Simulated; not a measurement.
# Be2Li2S2, HSE06: a self-consistent calculation at fixed positions

Program: an electronic-structure code (development build), plane waves with its own PAW datasets. The cell is a known structure type with other elements put in, at an estimated volume. It was generated, and needn't be a real material.

## Input

Lengths are in Å, energies in eV and positions fractional. Keys for the starting density, mixing and convergence are left out.

```yaml
crystal:
  lattice:
    - [3.88843, 0.0, 0.0]
    - [-1.944215, 3.367479, 0.0]
    - [0.0, 0.0, 6.308168]
  atoms:
    - { symbol: Be, position: [0.3333, 0.6667, 0.0] }
    - { symbol: Be, position: [0.6666, 0.3333, 0.5] }
    - { symbol: Li, position: [0.0, 0.0, 0.159] }
    - { symbol: Li, position: [0.0, 0.0, 0.659] }
    - { symbol: S, position: [0.3333, 0.6667, 0.391] }
    - { symbol: S, position: [0.6666, 0.3333, 0.891] }
kpoints:
  mp_grid: { grid: [3, 3, 2], shift: [0, 0, 0] }
magnetization:
  spin_polarized: false
scf:
  occupations: { method: fermi_dirac }
hamiltonian:
  pseudopotentials: { kind: paw }
  xc: hse06
basis:
  ecutwfc: 420
```

## Result

The hybrid ran on the mesh above. Its free energy and density were then corrected to a 5×5×3 mesh, by adding the change that a PBE run showed between the two meshes.

- Free energy: -2401.0416 eV per cell, -400.1736 eV per atom (its zero depends on the PAW datasets)
- Valence electrons: 22
- k-points at the start of the run: 8
- Spin: not polarised

Electrons near each atom are the smooth valence density's integral over a sphere (radii in Å: Be 1.31, Li 1.40, S 1.32). The spheres may overlap, only waves up to 11 Å⁻¹ are summed, and the values aren't ionic charges.

| Atom | Electrons |
|---|---|
| Be 1 | 1.72 |
| Be 2 | 1.72 |
| Li 3 | 2.81 |
| Li 4 | 2.81 |
| S 5 | 5.32 |
| S 6 | 5.32 |

Long-wave Fourier components of the smooth valence density, as its integral over the cell times exp(-iG·r), in electrons:

| h k l | d, Å | Re | Im |
|---|---|---|---|
| 1 0 0 | 3.368 | 0.14 | 0.00 |
| 1 -1 0 | 3.368 | 0.14 | 0.00 |
| 0 1 0 | 3.368 | 0.14 | 0.00 |
| 0 0 2 | 3.154 | 0.71 | 2.06 |
| 1 0 1 | 2.971 | -2.78 | 2.60 |
| 1 0 -1 | 2.971 | 2.78 | 2.60 |
| 1 -1 1 | 2.971 | 2.78 | -2.60 |
| 1 -1 -1 | 2.971 | -2.78 | -2.60 |
| 0 1 1 | 2.971 | 2.78 | -2.60 |
| 0 1 -1 | 2.971 | -2.78 | -2.60 |
| 1 0 2 | 2.302 | -1.71 | -4.22 |
| 1 0 -2 | 2.302 | -1.71 | 4.22 |
| 1 -1 2 | 2.302 | -1.71 | -4.22 |
| 1 -1 -2 | 2.302 | -1.71 | 4.22 |

This state isn't known to be the ground state.
